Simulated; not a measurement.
# Pb3Lu, r2SCANh: a self-consistent calculation at fixed positions

Program: an electronic-structure code (development build), plane waves with its own PAW datasets. The cell is strained, with displaced atoms. It was generated, and needn't be a real material.

## Input

Lengths are in Å, energies in eV and positions fractional. Keys for the starting density, mixing and convergence are left out.

```yaml
crystal:
  lattice:
    - [4.821264, 0.008526, 0.018738]
    - [0.008526, 4.842018, -0.020651]
    - [0.018738, -0.020651, 4.813102]
  atoms:
    - { symbol: Pb, position: [0.009229, 0.447272, 0.588631] }
    - { symbol: Pb, position: [0.466864, 0.960172, 0.450272] }
    - { symbol: Pb, position: [0.526842, 0.465662, 0.98704] }
    - { symbol: Lu, position: [0.050604, 0.993869, 0.048437] }
kpoints:
  mp_grid: { grid: [2, 2, 2], shift: [0, 0, 0] }
magnetization:
  spin_polarized: false
scf:
  occupations: { method: fermi_dirac }
hamiltonian:
  pseudopotentials: { kind: paw }
  xc: r2scanh
basis:
  ecutwfc: 500
```

## Result

The hybrid ran on the mesh above. Its free energy and density were then corrected to a 4×4×4 mesh, by adding the change that an r2SCAN run showed between the two meshes.

- Free energy: -50501.5545 eV per cell, -12625.3886 eV per atom (its zero depends on the PAW datasets)
- Valence electrons: 67
- k-points at the start of the run: 8
- Spin: not polarised

Electrons near each atom are the smooth valence density's integral over a sphere (radii in Å: Pb 1.40, Lu 1.40). The spheres may overlap, only waves up to 11 Å⁻¹ are summed, and the values aren't ionic charges.

| Atom | Electrons |
|---|---|
| Pb 1 | 12.11 |
| Pb 2 | 12.13 |
| Pb 3 | 12.10 |
| Lu 4 | 22.78 |

Long-wave Fourier components of the smooth valence density, as its integral over the cell times exp(-iG·r), in electrons:

| h k l | d, Å | Re | Im |
|---|---|---|---|
| 0 1 0 | 4.842 | 10.8 | -2.33 |
| 1 0 0 | 4.821 | 9.59 | -7.62 |
| 0 0 1 | 4.813 | 11.4 | -3.08 |
| 0 1 -1 | 3.428 | 5.67 | 12.1 |
| 1 1 0 | 3.422 | 10.2 | -10.8 |
| 1 0 1 | 3.420 | 6.72 | -0.85 |
| 1 -1 0 | 3.410 | 8.64 | -5.99 |
| 0 1 1 | 3.399 | 10.6 | -13.7 |
| 1 0 -1 | 3.393 | 11.0 | -3.11 |
| 1 -1 1 | 2.798 | 30.2 | -15.9 |
| 1 1 -1 | 2.790 | 34.8 | 6.25 |
| 1 1 1 | 2.788 | 32.1 | -5.30 |
| 1 -1 -1 | 2.768 | 35.6 | -5.16 |
| 0 2 0 | 2.421 | 29.6 | 9.83 |

This state isn't known to be the ground state.
